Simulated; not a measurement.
# Zr5Te5, PBE: a self-consistent calculation at fixed positions

Program: an electronic-structure code (development build), plane waves with its own PAW datasets. The cell is a slab in vacuum. It was generated, and needn't be a real material.

## Input

Lengths are in Å, energies in eV and positions fractional. Keys for the starting density, mixing and convergence are left out.

```yaml
crystal:
  lattice:
    - [3.792489, 0.0, 0.0]
    - [1.890076, -5.221169, 0.0]
    - [0.0, 0.0, 20.124597]
  atoms:
    - { symbol: Zr, position: [0.457359, 0.711949, 0.057547] }
    - { symbol: Zr, position: [0.758997, 0.09512, 0.171875] }
    - { symbol: Zr, position: [0.012349, 0.555338, 0.298631] }
    - { symbol: Zr, position: [0.237494, 0.962581, 0.417051] }
    - { symbol: Zr, position: [0.564011, 0.376791, 0.549175] }
    - { symbol: Te, position: [0.142847, 0.238132, 0.077785] }
    - { symbol: Te, position: [0.481358, 0.675199, 0.189346] }
    - { symbol: Te, position: [0.707798, 0.084338, 0.319693] }
    - { symbol: Te, position: [0.971697, 0.512367, 0.436573] }
    - { symbol: Te, position: [0.332283, 0.91878, 0.573424] }
kpoints:
  mp_grid: { grid: [5, 4, 1], shift: [0.0, 0.5, 0.0] }
magnetization:
  spin_polarized: false
scf:
  occupations: { method: fermi_dirac }
  lower_state_search: "off"
hamiltonian:
  pseudopotentials: { kind: paw }
  xc: pbe
basis:
  ecutwfc: 420
```

## Result

- Free energy: -55823.8035 eV per cell, -5582.3803 eV per atom (its zero depends on the PAW datasets)
- Energy extrapolated to zero smearing: -55823.6731 eV per cell
- Valence electrons: 140
- k-points at the start of the run: 10
- Spin: not polarised

Electrons near each atom are the smooth valence density's integral over a sphere (radii in Å: Zr 1.40, Te 1.40). The spheres may overlap, only waves up to 11 Å⁻¹ are summed, and the values aren't ionic charges.

| Atom | Electrons |
|---|---|
| Zr 1 | 10.00 |
| Zr 2 | 10.09 |
| Zr 3 | 10.01 |
| Zr 4 | 10.01 |
| Zr 5 | 9.85 |
| Te 6 | 14.32 |
| Te 7 | 14.35 |
| Te 8 | 14.34 |
| Te 9 | 14.27 |
| Te 10 | 14.14 |

Long-wave Fourier components of the smooth valence density, as the integral over the cell of the density times exp(-iG·r), in electrons:

| h k l | d, Å | Re | Im |
|---|---|---|---|
| 0 0 1 | 20.125 | -24.0 | -63.5 |
| 0 0 2 | 10.062 | 15.2 | -19.7 |
| 0 0 3 | 6.708 | -9.13 | -7.83 |
| 0 1 0 | 5.221 | 4.19 | 2.05 |
| 0 1 1 | 5.054 | -0.91 | -1.13 |
| 0 1 -1 | 5.054 | -2.50 | -2.93 |
| 0 0 4 | 5.031 | -11.2 | -21.2 |
| 0 1 2 | 4.634 | -2.80 | -8.83 |
| 0 1 -2 | 4.634 | -5.06 | 0.71 |
| 0 1 3 | 4.120 | -0.12 | 1.74 |
| 0 1 -3 | 4.120 | 14.6 | -10.4 |
| 0 0 5 | 4.025 | 6.69 | 3.11 |
| 0 1 4 | 3.623 | -28.2 | -6.04 |
| 0 1 -4 | 3.623 | -0.60 | 15.0 |

This state isn't known to be the ground state.
